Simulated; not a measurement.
# Ge2Nd2, LDA: a self-consistent calculation at fixed positions

Program: an electronic-structure code (development build), plane waves with its own PAW datasets. The cell is a known structure type with other elements put in, at an estimated volume. It was generated, and needn't be a real material.

## Input

Lengths are in Å, energies in eV and positions fractional. Keys for the starting density, mixing and convergence are left out.

```yaml
crystal:
  lattice:
    - [2.95353623, 2.95353623, 5.90707245]
    - [5.90707245, 2.95353623, 2.95353623]
    - [2.95353623, 5.90707245, 2.95353623]
  atoms:
    - { symbol: Ge, position: [0.25, 0.25, 0.25] }
    - { symbol: Ge, position: [0.75, 0.75, 0.75] }
    - { symbol: Nd, position: [0.0, 0.0, 0.0], spin: 3, spin_axis: [0.40825, 0.8165, 0.40825] }
    - { symbol: Nd, position: [0.5, 0.5, 0.5], spin: -3, spin_axis: [0.40825, 0.8165, 0.40825] }
kpoints:
  mp_grid: { grid: [5, 5, 5], shift: [0.0, 0.0, 0.0] }
magnetization:
  noncollinear: true
  spin_orbit: false
scf:
  occupations: { method: fermi_dirac }
hamiltonian:
  pseudopotentials: { kind: paw }
  xc: lda
basis:
  ecutwfc: 420
```

## Result

- Free energy: -22721.2941 eV per cell, -5680.3235 eV per atom (its zero depends on the PAW datasets)
- Energy extrapolated to zero smearing: -22720.9074 eV per cell
- Valence electrons: 56
- k-points at the start of the run: 19
- Spin: spinor wavefunctions
- Total spin moment of the cell: about (0.0, 0.0, 0.0) μB

Electrons near each atom are the smooth valence density's integral over a sphere (radii in Å: Ge 1.40, Nd 1.40). The spheres may overlap, only waves up to 11 Å⁻¹ are summed, and the values aren't ionic charges. The spin moments are the program's own, under a smooth weight round each atom that overlaps its neighbours', so an atom can show some of a neighbour's spin and they needn't add up to the total.

| Atom | Electrons | Spin moment (x, y, z), μB |
|---|---|---|
| Ge 1 | 13.00 | 0.00, 0.00, 0.00 |
| Ge 2 | 13.00 | 0.00, 0.00, 0.00 |
| Nd 3 | 11.63 | 1.20, 2.40, 1.20 |
| Nd 4 | 11.63 | -1.20, -2.40, -1.20 |

Long-wave Fourier components of the smooth valence density, as the integral over the cell of the density times exp(-iG·r), in electrons:

| h k l | d, Å | Re | Im |
|---|---|---|---|
| 2 2 2 | 3.410 | -5.68 | 0.00 |
| 0 1 1 | 3.410 | -5.67 | 0.00 |
| 1 1 0 | 3.410 | -5.67 | 0.00 |
| 1 0 1 | 3.410 | -5.67 | 0.00 |
| 1 1 2 | 2.954 | 32.0 | 0.00 |
| 1 2 1 | 2.954 | 32.0 | 0.00 |
| 2 1 1 | 2.954 | 32.0 | 0.00 |
| 2 3 3 | 2.088 | 22.1 | 0.00 |
| 3 3 2 | 2.088 | 22.1 | 0.00 |
| 3 2 3 | 2.088 | 22.1 | 0.00 |
| 1 0 -1 | 2.088 | 22.1 | 0.00 |
| 0 1 -1 | 2.088 | 22.1 | 0.00 |
| 1 -1 0 | 2.088 | 22.1 | 0.00 |
| 3 4 3 | 1.781 | -8.60 | 0.00 |

This state isn't known to be the ground state. An open f shell has many self-consistent states, and a run often ends in a higher one.
